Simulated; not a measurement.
# NiO3La, r2SCAN +U: a self-consistent calculation at fixed positions

Program: an electronic-structure code (development build), plane waves with its own PAW datasets. The cell is a known structure type with other elements put in, at an estimated volume. It was generated, and needn't be a real material.

## Input

Lengths are in Å, energies in eV and positions fractional. Keys for the starting density, mixing and convergence are left out.

```yaml
crystal:
  lattice:
    - [3.97620987, 0.0, 0.0]
    - [0.0, 3.97620987, 0.0]
    - [0.0, 0.0, 3.97620987]
  atoms:
    - { symbol: Ni, position: [0.0, 0.0, 0.0], spin: 3.0 }
    - { symbol: O, position: [0.5, 0.0, 0.0] }
    - { symbol: O, position: [0.0, 0.5, 0.0] }
    - { symbol: O, position: [0.0, 0.0, 0.5] }
    - { symbol: La, position: [0.5, 0.5, 0.5] }
kpoints:
  mp_grid: { grid: [5, 5, 5], shift: [0.5, 0.5, 0.5] }
magnetization:
  spin_polarized: true
scf:
  occupations: { method: fermi_dirac }
hamiltonian:
  pseudopotentials: { kind: paw }
  xc: r2scan
  hubbard:
    projectors: all-electron-ortho-atomic
    sites: [{ species: Ni, l: d, u_eff: 4.33 }]
basis:
  ecutwfc: 500
```

## Result

- Free energy: -13818.5254 eV per cell, -2763.7051 eV per atom (its zero depends on the PAW datasets)
- Energy extrapolated to zero smearing: -13818.5119 eV per cell
- Valence electrons: 47
- k-points at the start of the run: 10
- Spin: collinear
- Total spin moment of the cell: about 1.0 μB

Electrons near each atom are the smooth valence density's integral over a sphere (radii in Å: Ni 1.38, O 0.95, La 1.40). The spheres may overlap, only waves up to 11 Å⁻¹ are summed, and the values aren't ionic charges. The spin moments are the program's own, from other spheres that don't overlap.

| Atom | Electrons | Spin moment, μB |
|---|---|---|
| Ni 1 | 17.99 | 1.42 |
| O 2 | 5.66 | -0.16 |
| O 3 | 5.66 | -0.16 |
| O 4 | 5.66 | -0.16 |
| La 5 | 7.98 | 0.01 |

Eigenvalues of the Hubbard occupation matrices (spin up; spin down):

- Ni 1 3d: 0.90 0.90 1.00 1.00 1.00; 0.17 0.17 1.00 1.00 1.00

Long-wave Fourier components of the smooth valence density, as its integral over the cell times exp(-iG·r), in electrons:

| h k l | d, Å | Re | Im |
|---|---|---|---|
| 0 0 1 | 3.976 | 14.3 | 0.00 |
| 0 1 0 | 3.976 | 14.3 | 0.00 |
| 1 0 0 | 3.976 | 14.3 | 0.00 |
| 0 1 1 | 2.812 | 12.1 | 0.00 |
| 0 1 -1 | 2.812 | 12.1 | 0.00 |
| 1 0 1 | 2.812 | 12.1 | 0.00 |
| 1 0 -1 | 2.812 | 12.1 | 0.00 |
| 1 1 0 | 2.812 | 12.1 | 0.00 |
| 1 -1 0 | 2.812 | 12.1 | 0.00 |
| 1 1 1 | 2.296 | -1.46 | 0.00 |
| 1 1 -1 | 2.296 | -1.46 | 0.00 |
| 1 -1 1 | 2.296 | -1.46 | 0.00 |
| 1 -1 -1 | 2.296 | -1.46 | 0.00 |
| 0 0 2 | 1.988 | 20.7 | 0.00 |

This state isn't known to be the ground state.
